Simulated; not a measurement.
# OClV3, PBE: a self-consistent calculation at fixed positions

Program: an electronic-structure code (development build), plane waves with its own PAW datasets. The cell is a known structure type with other elements put in, at an estimated volume. It was generated, and needn't be a real material.

## Input

Lengths are in Å, energies in eV and positions fractional. Keys for the starting density, mixing and convergence are left out.

```yaml
crystal:
  lattice:
    - [4.097747, 0.0, 0.0]
    - [0.0, 4.097747, 0.0]
    - [0.0, 0.0, 4.097747]
  atoms:
    - { symbol: O, position: [0.0, 0.0, 0.0] }
    - { symbol: Cl, position: [0.5, 0.5, 0.5] }
    - { symbol: V, position: [0.5, 0.0, 0.0] }
    - { symbol: V, position: [0.0, 0.5, 0.0] }
    - { symbol: V, position: [0.0, 0.0, 0.5] }
kpoints:
  mp_grid: { grid: [5, 5, 5], shift: [0.5, 0.5, 0.5] }
magnetization:
  spin_polarized: false
scf:
  occupations: { method: fermi_dirac }
  lower_state_search: "off"
hamiltonian:
  pseudopotentials: { kind: paw }
  xc: pbe
basis:
  ecutwfc: 420
```

## Result

- Free energy: -10382.5977 eV per cell, -2076.5195 eV per atom (its zero depends on the PAW datasets)
- Energy extrapolated to zero smearing: -10382.5282 eV per cell
- Valence electrons: 52
- k-points at the start of the run: 10
- Spin: not polarised

Electrons near each atom are the smooth valence density's integral over a sphere (radii in Å: O 0.95, Cl 1.28, V 1.40). The spheres may overlap, only waves up to 11 Å⁻¹ are summed, and the values aren't ionic charges.

| Atom | Electrons |
|---|---|
| O 1 | 5.82 |
| Cl 2 | 6.17 |
| V 3 | 12.27 |
| V 4 | 12.27 |
| V 5 | 12.27 |

Long-wave Fourier components of the smooth valence density, as its integral over the cell times exp(-iG·r), in electrons:

| h k l | d, Å | Re | Im |
|---|---|---|---|
| 0 0 1 | 4.098 | 10.3 | 0.00 |
| 0 1 0 | 4.098 | 10.3 | 0.00 |
| 1 0 0 | 4.098 | 10.3 | 0.00 |
| 0 1 1 | 2.897 | -0.67 | 0.00 |
| 0 1 -1 | 2.897 | -0.67 | 0.00 |
| 1 0 1 | 2.897 | -0.67 | 0.00 |
| 1 0 -1 | 2.897 | -0.67 | 0.00 |
| 1 1 0 | 2.897 | -0.67 | 0.00 |
| 1 -1 0 | 2.897 | -0.67 | 0.00 |
| 1 1 1 | 2.366 | -19.1 | 0.00 |
| 1 1 -1 | 2.366 | -19.1 | 0.00 |
| 1 -1 1 | 2.366 | -19.1 | 0.00 |
| 1 -1 -1 | 2.366 | -19.1 | 0.00 |
| 0 0 2 | 2.049 | 22.4 | 0.00 |

This state isn't known to be the ground state.
